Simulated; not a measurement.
# Ga2Sc3Se8Hf, PBE: a self-consistent calculation at fixed positions

Program: an electronic-structure code (development build), plane waves with its own PAW datasets. The cell is a known structure type with other elements put in, then strained and with its atoms displaced. It was generated, and needn't be a real material.

## Input

Lengths are in Å, energies in eV and positions fractional. Keys for the starting density, mixing and convergence are left out.

```yaml
crystal:
  lattice:
    - [4.184337, 7.086894, 0.101307]
    - [-3.952248, 6.952897, 0.07324]
    - [0.022481, 0.080716, 6.045273]
  atoms:
    - { symbol: Ga, position: [0.662425, 0.663408, 0.403638] }
    - { symbol: Ga, position: [0.325129, 0.334386, 0.605288] }
    - { symbol: Sc, position: [0.496957, 0.502795, 0.005091] }
    - { symbol: Sc, position: [0.998624, 0.494233, 0.99378] }
    - { symbol: Sc, position: [0.506649, 0.989864, 0.994687] }
    - { symbol: Se, position: [0.664499, 0.68065, 0.770558] }
    - { symbol: Se, position: [0.327348, 0.331514, 0.244111] }
    - { symbol: Se, position: [0.355122, 0.827985, 0.227407] }
    - { symbol: Se, position: [0.827183, 0.356519, 0.235644] }
    - { symbol: Se, position: [0.810039, 0.832591, 0.226964] }
    - { symbol: Se, position: [0.183061, 0.177438, 0.76003] }
    - { symbol: Se, position: [0.184883, 0.631187, 0.759832] }
    - { symbol: Se, position: [0.643308, 0.177307, 0.779796] }
    - { symbol: Hf, position: [0.995225, 0.012646, 0.49586] }
kpoints:
  mp_grid: { grid: [3, 3, 3], shift: [0.0, 0.0, 0.0] }
magnetization:
  spin_polarized: false
scf:
  occupations: { method: fermi_dirac }
  lower_state_search: "off"
hamiltonian:
  pseudopotentials: { kind: paw }
  xc: pbe
basis:
  ecutwfc: 420
```

## Result

- Free energy: -73460.7507 eV per cell, -5247.1965 eV per atom (its zero depends on the PAW datasets)
- Energy extrapolated to zero smearing: -73460.5848 eV per cell
- Valence electrons: 213
- k-points at the start of the run: 14
- Spin: not polarised

Electrons near each atom are the smooth valence density's integral over a sphere (radii in Å: Ga 1.40, Sc 1.40, Se 1.40, Hf 1.40). The spheres may overlap, only waves up to 11 Å⁻¹ are summed, and the values aren't ionic charges.

| Atom | Electrons |
|---|---|
| Ga 1 | 12.38 |
| Ga 2 | 12.60 |
| Sc 3 | 9.55 |
| Sc 4 | 9.60 |
| Sc 5 | 9.71 |
| Se 6 | 15.30 |
| Se 7 | 15.28 |
| Se 8 | 15.15 |
| Se 9 | 15.18 |
| Se 10 | 15.12 |
| Se 11 | 15.21 |
| Se 12 | 15.21 |
| Se 13 | 15.13 |
| Hf 14 | 23.57 |

Long-wave Fourier components of the smooth valence density, as its integral over the cell times exp(-iG·r), in electrons:

| h k l | d, Å | Re | Im |
|---|---|---|---|
| 1 0 0 | 7.139 | -6.11 | -0.14 |
| 1 1 0 | 7.015 | -8.57 | -2.05 |
| 0 1 0 | 6.938 | -3.56 | -2.41 |
| 0 0 1 | 6.044 | -1.62 | 0.20 |
| 1 0 1 | 4.656 | -7.22 | 1.54 |
| 1 1 1 | 4.638 | -37.8 | -1.17 |
| 0 1 1 | 4.573 | -5.46 | 1.49 |
| 1 0 -1 | 4.571 | -38.4 | 3.44 |
| 0 1 -1 | 4.541 | -33.2 | 4.46 |
| 1 1 -1 | 4.522 | -4.46 | 3.64 |
| 2 1 0 | 4.113 | 34.9 | -0.13 |
| 1 -1 0 | 4.067 | 34.2 | 8.59 |
| 1 2 0 | 3.998 | 34.2 | -3.38 |
| 2 0 0 | 3.569 | -19.9 | -0.17 |

This state isn't known to be the ground state.
